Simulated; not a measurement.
# Sr2SbCrO6, PBE: a self-consistent calculation at fixed positions

Program: an electronic-structure code (development build), plane waves with its own PAW datasets. The cell is a known structure type with other elements put in, at an estimated volume. It was generated, and needn't be a real material.

## Input

Lengths are in Å, energies in eV and positions fractional. Keys for the starting density, mixing and convergence are left out.

```yaml
crystal:
  lattice:
    - [0.0, 5.59290954, 0.0]
    - [5.59290954, 0.0, 0.0]
    - [2.79645426, 2.79645426, -4.06816891]
  atoms:
    - { symbol: Sr, position: [0.258, 0.758, 0.484] }
    - { symbol: Sr, position: [0.758, 0.258, 0.484] }
    - { symbol: Sb, position: [0.001, 0.001, 0.998] }
    - { symbol: Cr, position: [0.496, 0.496, 0.008], spin: 3.0 }
    - { symbol: O, position: [0.767, 0.767, 0.466] }
    - { symbol: O, position: [0.232, 0.232, 0.536] }
    - { symbol: O, position: [0.263, 0.263, 0.956] }
    - { symbol: O, position: [0.263, 0.781, 0.956] }
    - { symbol: O, position: [0.781, 0.781, 0.956] }
    - { symbol: O, position: [0.781, 0.263, 0.956] }
kpoints:
  mp_grid: { grid: [4, 4, 5], shift: [0.5, 0.5, 0.5] }
magnetization:
  spin_polarized: true
scf:
  occupations: { method: fermi_dirac }
hamiltonian:
  pseudopotentials: { kind: paw }
  xc: pbe
total_charge: -1
basis:
  ecutwfc: 420
```

## Result

- Free energy: -20348.7320 eV per cell, -2034.8732 eV per atom (its zero depends on the PAW datasets)
- Energy extrapolated to zero smearing: -20348.7126 eV per cell
- Valence electrons: 86
- k-points at the start of the run: 26
- Spin: collinear
- Total spin moment of the cell: about 4.0 μB

Electrons near each atom are the smooth valence density's integral over a sphere (radii in Å: Sr 1.40, Sb 1.40, Cr 1.40, O 0.95). The spheres may overlap, only waves up to 11 Å⁻¹ are summed, and the values aren't ionic charges. The spin moments are the program's own, from other spheres that don't overlap.

| Atom | Electrons | Spin moment, μB |
|---|---|---|
| Sr 1 | 8.07 | 0.01 |
| Sr 2 | 8.07 | 0.01 |
| Sb 3 | 14.84 | 0.03 |
| Cr 4 | 13.63 | 3.01 |
| O 5 | 5.78 | 0.02 |
| O 6 | 5.82 | 0.04 |
| O 7 | 5.81 | 0.03 |
| O 8 | 5.81 | 0.03 |
| O 9 | 5.81 | 0.03 |
| O 10 | 5.81 | 0.03 |

Long-wave Fourier components of the smooth valence density, as its integral over the cell times exp(-iG·r), in electrons:

| h k l | d, Å | Re | Im |
|---|---|---|---|
| 0 1 0 | 4.609 | 2.28 | -0.56 |
| 0 1 1 | 4.609 | 2.28 | 0.56 |
| 1 0 0 | 4.609 | 2.28 | -0.56 |
| 1 0 1 | 4.609 | 2.28 | 0.56 |
| 0 0 1 | 4.068 | 19.2 | 4.15 |
| 1 -1 0 | 3.955 | 19.7 | 0.00 |
| 1 1 1 | 3.955 | 19.7 | 0.00 |
| 1 -1 1 | 2.836 | 17.5 | 0.54 |
| 1 -1 -1 | 2.836 | 17.5 | -0.54 |
| 1 1 0 | 2.836 | 17.5 | -0.54 |
| 1 1 2 | 2.836 | 17.5 | 0.54 |
| 0 2 1 | 2.796 | 17.1 | 0.00 |
| 2 0 1 | 2.796 | 17.1 | 0.00 |
| 0 1 2 | 2.440 | -2.46 | 1.12 |

This state isn't known to be the ground state.
